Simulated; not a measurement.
# CrSr15S16, PBE +U: a self-consistent calculation at fixed positions

Program: an electronic-structure code (development build), plane waves with its own PAW datasets. The cell is a crystal's, with a point defect. It was generated, and needn't be a real material.

## Input

Lengths are in Å, energies in eV and positions fractional. Keys for the starting density, mixing and convergence are left out.

```yaml
crystal:
  lattice:
    - [-6.08987783, 6.08987783, 6.08987783]
    - [6.08987783, -6.08987783, 6.08987783]
    - [6.08987783, 6.08987783, -6.08987783]
  atoms:
    - { symbol: Cr, position: [0.0, 0.0, 0.0], spin: 4.0 }
    - { symbol: Sr, position: [0.0, 0.25, 0.75] }
    - { symbol: Sr, position: [0.0, 0.5, 0.5] }
    - { symbol: Sr, position: [0.0, 0.75, 0.25] }
    - { symbol: Sr, position: [0.25, 0.0, 0.75] }
    - { symbol: Sr, position: [0.25, 0.25, 0.5] }
    - { symbol: Sr, position: [0.25, 0.5, 0.25] }
    - { symbol: Sr, position: [0.25, 0.75, 0.0] }
    - { symbol: Sr, position: [0.5, 0.0, 0.5] }
    - { symbol: Sr, position: [0.5, 0.25, 0.25] }
    - { symbol: Sr, position: [0.5, 0.5, 0.0] }
    - { symbol: Sr, position: [0.5, 0.75, 0.75] }
    - { symbol: Sr, position: [0.75, 0.0, 0.25] }
    - { symbol: Sr, position: [0.75, 0.25, 0.0] }
    - { symbol: Sr, position: [0.75, 0.5, 0.75] }
    - { symbol: Sr, position: [0.75, 0.75, 0.5] }
    - { symbol: S, position: [0.5, 0.5, 0.5] }
    - { symbol: S, position: [0.5, 0.75, 0.25] }
    - { symbol: S, position: [0.5, 0.0, 0.0] }
    - { symbol: S, position: [0.5, 0.25, 0.75] }
    - { symbol: S, position: [0.75, 0.5, 0.25] }
    - { symbol: S, position: [0.742186311, 0.742186311, 0.0] }
    - { symbol: S, position: [0.742186311, 0.0, 0.742186311] }
    - { symbol: S, position: [0.75, 0.25, 0.5] }
    - { symbol: S, position: [0.0, 0.5, 0.0] }
    - { symbol: S, position: [0.0, 0.742186311, 0.742186311] }
    - { symbol: S, position: [0.0, 0.0, 0.5] }
    - { symbol: S, position: [0.0, 0.257813689, 0.257813689] }
    - { symbol: S, position: [0.25, 0.5, 0.75] }
    - { symbol: S, position: [0.25, 0.75, 0.5] }
    - { symbol: S, position: [0.257813689, 0.0, 0.257813689] }
    - { symbol: S, position: [0.257813689, 0.257813689, 0.0] }
kpoints:
  mp_grid: { grid: [2, 2, 2], shift: [0.5, 0.5, 0.5] }
magnetization:
  spin_polarized: true
scf:
  occupations: { method: fermi_dirac, width: 0.0312 }
hamiltonian:
  pseudopotentials: { kind: paw }
  xc: pbe
  hubbard:
    projectors: all-electron-ortho-atomic
    sites: [{ species: Cr, l: d, u_eff: 2.96 }]
basis:
  ecutwfc: 420
```

## Result

- Free energy: -71036.7457 eV per cell, -2219.8983 eV per atom (its zero depends on the PAW datasets)
- Energy extrapolated to zero smearing: -71036.7425 eV per cell
- Valence electrons: 260
- k-points at the start of the run: 4 (the crystal's symmetry wasn't imposed)
- Spin: collinear

Electrons near each atom are the smooth valence density's integral over a sphere (radii in Å: Cr 1.40, Sr 1.40, S 1.32). The spheres may overlap, only waves up to 11 Å⁻¹ are summed, and the values aren't ionic charges. The spin moments are the program's own, from other spheres that don't overlap.

| Atom | Electrons | Spin moment, μB |
|---|---|---|
| Cr 1 | 12.46 | 4.12 |
| Sr 2 | 8.02 | 0.00 |
| Sr 3 | 8.04 | 0.00 |
| Sr 4 | 8.02 | 0.00 |
| Sr 5 | 8.02 | 0.00 |
| Sr 6 | 8.02 | 0.00 |
| Sr 7 | 8.02 | 0.00 |
| Sr 8 | 8.02 | 0.00 |
| Sr 9 | 8.04 | 0.00 |
| Sr 10 | 8.02 | 0.00 |
| Sr 11 | 8.03 | -0.01 |
| Sr 12 | 8.02 | 0.00 |
| Sr 13 | 8.02 | 0.00 |
| Sr 14 | 8.02 | 0.00 |
| Sr 15 | 8.02 | 0.00 |
| Sr 16 | 8.02 | 0.00 |
| S 17 | 5.35 | 0.00 |
| S 18 | 5.35 | 0.00 |
| S 19 | 5.35 | 0.00 |
| S 20 | 5.35 | 0.00 |
| S 21 | 5.35 | 0.00 |
| S 22 | 5.30 | -0.10 |
| S 23 | 5.31 | -0.04 |
| S 24 | 5.35 | 0.00 |
| S 25 | 5.35 | 0.00 |
| S 26 | 5.31 | -0.04 |
| S 27 | 5.35 | 0.00 |
| S 28 | 5.31 | -0.04 |
| S 29 | 5.35 | 0.00 |
| S 30 | 5.35 | 0.00 |
| S 31 | 5.31 | -0.04 |
| S 32 | 5.30 | -0.10 |

Eigenvalues of the Hubbard occupation matrices (spin up; spin down):

- Cr 1 3d: 0.47 0.98 0.99 0.99 1.00; 0.01 0.01 0.01 0.05 0.06

Long-wave Fourier components of the smooth valence density, as its integral over the cell times exp(-iG·r), in electrons:

| h k l | d, Å | Re | Im |
|---|---|---|---|
| 0 0 1 | 8.612 | 3.11 | 0.00 |
| 0 1 0 | 8.612 | 3.17 | 0.00 |
| 0 1 -1 | 8.612 | 3.17 | 0.00 |
| 1 0 0 | 8.612 | 3.17 | 0.00 |
| 1 0 -1 | 8.612 | 3.17 | 0.00 |
| 1 -1 0 | 8.612 | 3.11 | 0.00 |
| 1 1 -1 | 6.090 | 4.57 | 0.00 |
| 1 -1 1 | 6.090 | 4.44 | 0.00 |
| 1 -1 -1 | 6.090 | 4.44 | 0.00 |
| 0 1 1 | 4.972 | 3.72 | 0.00 |
| 0 1 -2 | 4.972 | 3.72 | 0.00 |
| 0 2 -1 | 4.972 | 3.77 | 0.00 |
| 1 0 1 | 4.972 | 3.72 | 0.00 |
| 1 0 -2 | 4.972 | 3.72 | 0.00 |

This state isn't known to be the ground state.
